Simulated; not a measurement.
# K2Sb2O6, a composed functional: a self-consistent calculation at fixed positions

Program: an electronic-structure code (development build), plane waves with its own PAW datasets. The cell is a slab in vacuum. It was generated, and needn't be a real material.

## Input

Lengths are in Å, energies in eV and positions fractional. Keys for the starting density, mixing and convergence are left out.

```yaml
crystal:
  lattice:
    - [6.923396, 0.0, 0.0]
    - [-2.141675, 5.013995, 0.0]
    - [0.0, 0.0, 20.72489481]
  atoms:
    - { symbol: K, position: [0.18845, 0.089023, 0.52818582] }
    - { symbol: K, position: [0.993915, 0.486033, 0.465071] }
    - { symbol: Sb, position: [0.636239, 0.818655, 0.57329036] }
    - { symbol: Sb, position: [0.549175, 0.775771, 0.42683272] }
    - { symbol: O, position: [0.794943, 0.203477, 0.56070324] }
    - { symbol: O, position: [0.676081, 0.19679, 0.41013477] }
    - { symbol: O, position: [0.731852, 0.693324, 0.49710073] }
    - { symbol: O, position: [0.366327, 0.358058, 0.44103679] }
    - { symbol: O, position: [0.492441, 0.397375, 0.58986523] }
    - { symbol: O, position: [0.437737, 0.88679, 0.5006754] }
kpoints:
  mp_grid: { grid: [3, 4, 1], shift: [0.0, 0.5, 0.0] }
magnetization:
  spin_polarized: false
scf:
  occupations: { method: fermi_dirac }
  lower_state_search: "off"
hamiltonian:
  pseudopotentials: { kind: paw }
  xc: { exchange: { b88: 0.16, rpw86: 0.84 }, correlation: pbe }
efield:
  axis: 3
  dipole_correction: true
basis:
  ecutwfc: 420
```

## Result

- Free energy: -19593.0294 eV per cell, -1959.3029 eV per atom (its zero depends on the PAW datasets)
- Energy extrapolated to zero smearing: -19592.8999 eV per cell
- Valence electrons: 84
- k-points at the start of the run: 6
- Spin: not polarised

Electrons near each atom are the smooth valence density's integral over a sphere (radii in Å: K 1.40, Sb 1.40, O 0.95). The spheres may overlap, only waves up to 11 Å⁻¹ are summed, and the values aren't ionic charges.

| Atom | Electrons |
|---|---|
| K 1 | 7.94 |
| K 2 | 7.90 |
| Sb 3 | 13.33 |
| Sb 4 | 13.27 |
| O 5 | 5.50 |
| O 6 | 5.39 |
| O 7 | 5.71 |
| O 8 | 5.43 |
| O 9 | 5.39 |
| O 10 | 5.71 |

Long-wave Fourier components of the smooth valence density, as the integral over the cell of the density times exp(-iG·r), in electrons:

| h k l | d, Å | Re | Im |
|---|---|---|---|
| 0 0 1 | 20.725 | -76.9 | -0.38 |
| 0 0 2 | 10.362 | 58.0 | 0.72 |
| 0 0 3 | 6.908 | -32.9 | -0.98 |
| 1 0 0 | 6.367 | -26.7 | 16.4 |
| 1 0 1 | 6.086 | 21.3 | -13.3 |
| 1 0 -1 | 6.086 | 24.9 | -15.0 |
| 1 0 2 | 5.425 | -10.2 | 6.46 |
| 1 0 -2 | 5.425 | -17.2 | 9.60 |
| 0 0 4 | 5.181 | 8.44 | 1.14 |
| 0 1 0 | 5.014 | 3.38 | 8.04 |
| 1 -1 0 | 5.010 | 5.34 | 17.8 |
| 0 1 1 | 4.873 | -2.90 | -5.54 |
| 0 1 -1 | 4.873 | -3.65 | -10.1 |
| 1 -1 1 | 4.870 | -3.58 | -10.5 |

This state isn't known to be the ground state.
